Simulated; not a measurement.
# OsCoGa5, r2SCAN: a self-consistent calculation at fixed positions

Program: an electronic-structure code (development build), plane waves with its own PAW datasets. The cell is a known structure type with other elements put in, at an estimated volume. It was generated, and needn't be a real material.

## Input

Lengths are in Å, energies in eV and positions fractional. Keys for the starting density, mixing and convergence are left out.

```yaml
crystal:
  lattice:
    - [4.073372, 0.0, 0.0]
    - [0.0, 4.073372, 0.0]
    - [0.0, 0.0, 6.539755]
  atoms:
    - { symbol: Os, position: [0.0, 0.0, 0.0] }
    - { symbol: Co, position: [0.0, 0.0, 0.5] }
    - { symbol: Ga, position: [0.5, 0.5, 0.0] }
    - { symbol: Ga, position: [0.5, 0.0, 0.30735] }
    - { symbol: Ga, position: [0.0, 0.5, 0.30735] }
    - { symbol: Ga, position: [0.5, 0.0, 0.69265] }
    - { symbol: Ga, position: [0.0, 0.5, 0.69265] }
kpoints:
  mp_grid: { grid: [5, 5, 3], shift: [0.0, 0.0, 0.0] }
magnetization:
  spin_polarized: false
scf:
  occupations: { method: fermi_dirac }
  lower_state_search: "off"
hamiltonian:
  pseudopotentials: { kind: paw }
  xc: r2scan
basis:
  ecutwfc: 500
```

## Result

- Free energy: -35479.5598 eV per cell, -5068.5085 eV per atom (its zero depends on the PAW datasets)
- Energy extrapolated to zero smearing: -35479.4982 eV per cell
- Valence electrons: 98
- k-points at the start of the run: 12
- Spin: not polarised

Electrons near each atom are the smooth valence density's integral over a sphere (radii in Å: Os 1.40, Co 1.39, Ga 1.40). The spheres may overlap, only waves up to 11 Å⁻¹ are summed, and the values aren't ionic charges.

| Atom | Electrons |
|---|---|
| Os 1 | 14.58 |
| Co 2 | 17.19 |
| Ga 3 | 12.00 |
| Ga 4 | 12.17 |
| Ga 5 | 12.17 |
| Ga 6 | 12.17 |
| Ga 7 | 12.17 |

Long-wave Fourier components of the smooth valence density, as its integral over the cell times exp(-iG·r), in electrons:

| h k l | d, Å | Re | Im |
|---|---|---|---|
| 0 0 1 | 6.540 | -6.64 | 0.00 |
| 0 1 0 | 4.073 | 15.6 | 0.00 |
| 1 0 0 | 4.073 | 15.6 | 0.00 |
| 0 1 1 | 3.458 | -12.9 | 0.00 |
| 0 1 -1 | 3.458 | -12.9 | 0.00 |
| 1 0 1 | 3.458 | -12.9 | 0.00 |
| 1 0 -1 | 3.458 | -12.9 | 0.00 |
| 0 0 2 | 3.270 | 4.31 | 0.00 |
| 1 1 0 | 2.880 | -5.54 | 0.00 |
| 1 -1 0 | 2.880 | -5.54 | 0.00 |
| 1 1 1 | 2.636 | 16.4 | 0.00 |
| 1 1 -1 | 2.636 | 16.4 | 0.00 |
| 1 -1 1 | 2.636 | 16.4 | 0.00 |
| 1 -1 -1 | 2.636 | 16.4 | 0.00 |

This state isn't known to be the ground state.
